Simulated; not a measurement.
# Co4Sn4Dy4, PBEsol: a self-consistent calculation at fixed positions

Program: an electronic-structure code (development build), plane waves with its own PAW datasets. The cell is strained, with displaced atoms. It was generated, and needn't be a real material.

## Input

Lengths are in Å, energies in eV and positions fractional. Keys for the starting density, mixing and convergence are left out.

```yaml
crystal:
  lattice:
    - [6.90946, -0.016009, -0.079891]
    - [-0.01017, 4.411893, 0.018598]
    - [-0.083441, 0.030577, 7.184312]
  atoms:
    - { symbol: Co, position: [0.178532, 0.249227, 0.564853] }
    - { symbol: Co, position: [0.34096, 0.778831, 0.078543] }
    - { symbol: Co, position: [0.673646, 0.235556, 0.938118] }
    - { symbol: Co, position: [0.835293, 0.724191, 0.456353] }
    - { symbol: Sn, position: [0.83852, 0.237855, 0.60798] }
    - { symbol: Sn, position: [0.669912, 0.733312, 0.029392] }
    - { symbol: Sn, position: [0.344031, 0.212824, 0.95784] }
    - { symbol: Sn, position: [0.174738, 0.765106, 0.424885] }
    - { symbol: Dy, position: [0.042009, 0.261765, 0.195345] }
    - { symbol: Dy, position: [0.434974, 0.698883, 0.710458] }
    - { symbol: Dy, position: [0.518102, 0.253449, 0.281143] }
    - { symbol: Dy, position: [0.964051, 0.746183, 0.786171] }
kpoints:
  mp_grid: { grid: [3, 4, 3], shift: [0.0, 0.5, 0.5] }
magnetization:
  spin_polarized: false
scf:
  occupations: { method: fermi_dirac, width: 0.0439 }
  lower_state_search: "off"
hamiltonian:
  pseudopotentials: { kind: paw }
  xc: pbesol
basis:
  ecutwfc: 420
```

## Result

- Free energy: -86140.0249 eV per cell, -7178.3354 eV per atom (its zero depends on the PAW datasets)
- Energy extrapolated to zero smearing: -86139.5425 eV per cell
- Valence electrons: 204
- k-points at the start of the run: 18
- Spin: not polarised

Electrons near each atom are the smooth valence density's integral over a sphere (radii in Å: Co 1.39, Sn 1.40, Dy 1.40). The spheres may overlap, only waves up to 11 Å⁻¹ are summed, and the values aren't ionic charges.

| Atom | Electrons |
|---|---|
| Co 1 | 17.03 |
| Co 2 | 17.40 |
| Co 3 | 17.35 |
| Co 4 | 16.95 |
| Sn 5 | 12.78 |
| Sn 6 | 12.93 |
| Sn 7 | 13.15 |
| Sn 8 | 12.83 |
| Dy 9 | 18.10 |
| Dy 10 | 18.18 |
| Dy 11 | 18.15 |
| Dy 12 | 18.33 |

Long-wave Fourier components of the smooth valence density, as its integral over the cell times exp(-iG·r), in electrons:

| h k l | d, Å | Re | Im |
|---|---|---|---|
| 0 0 1 | 7.183 | 4.52 | 4.06 |
| 1 0 0 | 6.908 | -1.10 | -5.66 |
| 1 0 -1 | 5.038 | -23.9 | -0.59 |
| 1 0 1 | 4.922 | -39.8 | 8.59 |
| 0 1 0 | 4.412 | -1.99 | -0.89 |
| 0 1 1 | 3.773 | -13.9 | -6.89 |
| 0 1 -1 | 3.745 | 25.9 | -1.37 |
| 1 -1 0 | 3.726 | 0.10 | -5.81 |
| 1 1 0 | 3.711 | 0.17 | -2.10 |
| 0 0 2 | 3.591 | 13.4 | -9.09 |
| 2 0 0 | 3.454 | 1.43 | 10.2 |
| 1 -1 -1 | 3.334 | -10.6 | -1.68 |
| 1 1 -1 | 3.304 | 11.3 | -10.4 |
| 1 1 1 | 3.289 | 5.38 | 2.66 |

This state isn't known to be the ground state.
